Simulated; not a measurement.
# K4Yb2, a composed functional: a self-consistent calculation at fixed positions

Program: an electronic-structure code (development build), plane waves with its own PAW datasets. The cell is a known structure type with other elements put in, at an estimated volume. It was generated, and needn't be a real material.

## Input

Lengths are in Å, energies in eV and positions fractional. Keys for the starting density, mixing and convergence are left out.

```yaml
crystal:
  lattice:
    - [0.0, 4.61184928, 4.61184928]
    - [4.61184928, 0.0, 4.61184928]
    - [4.61184928, 4.61184928, 0.0]
  atoms:
    - { symbol: K, position: [0.625, 0.625, 0.625] }
    - { symbol: K, position: [0.125, 0.625, 0.625] }
    - { symbol: K, position: [0.625, 0.625, 0.125] }
    - { symbol: K, position: [0.625, 0.125, 0.625] }
    - { symbol: Yb, position: [0.0, 0.0, 0.0] }
    - { symbol: Yb, position: [0.25, 0.25, 0.25] }
kpoints:
  mp_grid: { grid: [4, 4, 4], shift: [0.0, 0.0, 0.0] }
magnetization:
  spin_polarized: false
scf:
  occupations: { method: fermi_dirac }
  lower_state_search: "off"
hamiltonian:
  pseudopotentials: { kind: paw }
  xc: { exchange: { rpbe: 0.51, pbe: 0.49 }, correlation: lyp }
basis:
  ecutwfc: 420
```

## Result

- Free energy: -33740.9303 eV per cell, -5623.4884 eV per atom (its zero depends on the PAW datasets)
- Energy extrapolated to zero smearing: -33740.7796 eV per cell
- Valence electrons: 84
- k-points at the start of the run: 8
- Spin: not polarised

Electrons near each atom are the smooth valence density's integral over a sphere (radii in Å: K 1.40, Yb 1.40). The spheres may overlap, only waves up to 11 Å⁻¹ are summed, and the values aren't ionic charges.

| Atom | Electrons |
|---|---|
| K 1 | 7.97 |
| K 2 | 7.97 |
| K 3 | 7.97 |
| K 4 | 7.97 |
| Yb 5 | 22.04 |
| Yb 6 | 22.04 |

Long-wave Fourier components of the smooth valence density, as its integral over the cell times exp(-iG·r), in electrons:

| h k l | d, Å | Re | Im |
|---|---|---|---|
| 0 0 1 | 5.325 | 10.7 | -10.7 |
| 0 1 0 | 5.325 | 10.7 | -10.7 |
| 1 0 0 | 5.325 | 10.7 | -10.7 |
| 1 1 1 | 5.325 | 10.7 | 10.7 |
| 0 1 -1 | 3.261 | 34.4 | 0.00 |
| 1 0 -1 | 3.261 | 34.4 | 0.00 |
| 1 1 2 | 3.261 | 34.4 | 0.00 |
| 1 2 1 | 3.261 | 34.4 | 0.00 |
| 1 -1 0 | 3.261 | 34.4 | 0.00 |
| 2 1 1 | 3.261 | 34.4 | 0.00 |
| 0 1 2 | 2.781 | 22.3 | 22.3 |
| 0 2 1 | 2.781 | 22.3 | 22.3 |
| 1 0 2 | 2.781 | 22.3 | 22.3 |
| 1 1 -1 | 2.781 | 22.3 | -22.3 |

This state isn't known to be the ground state.
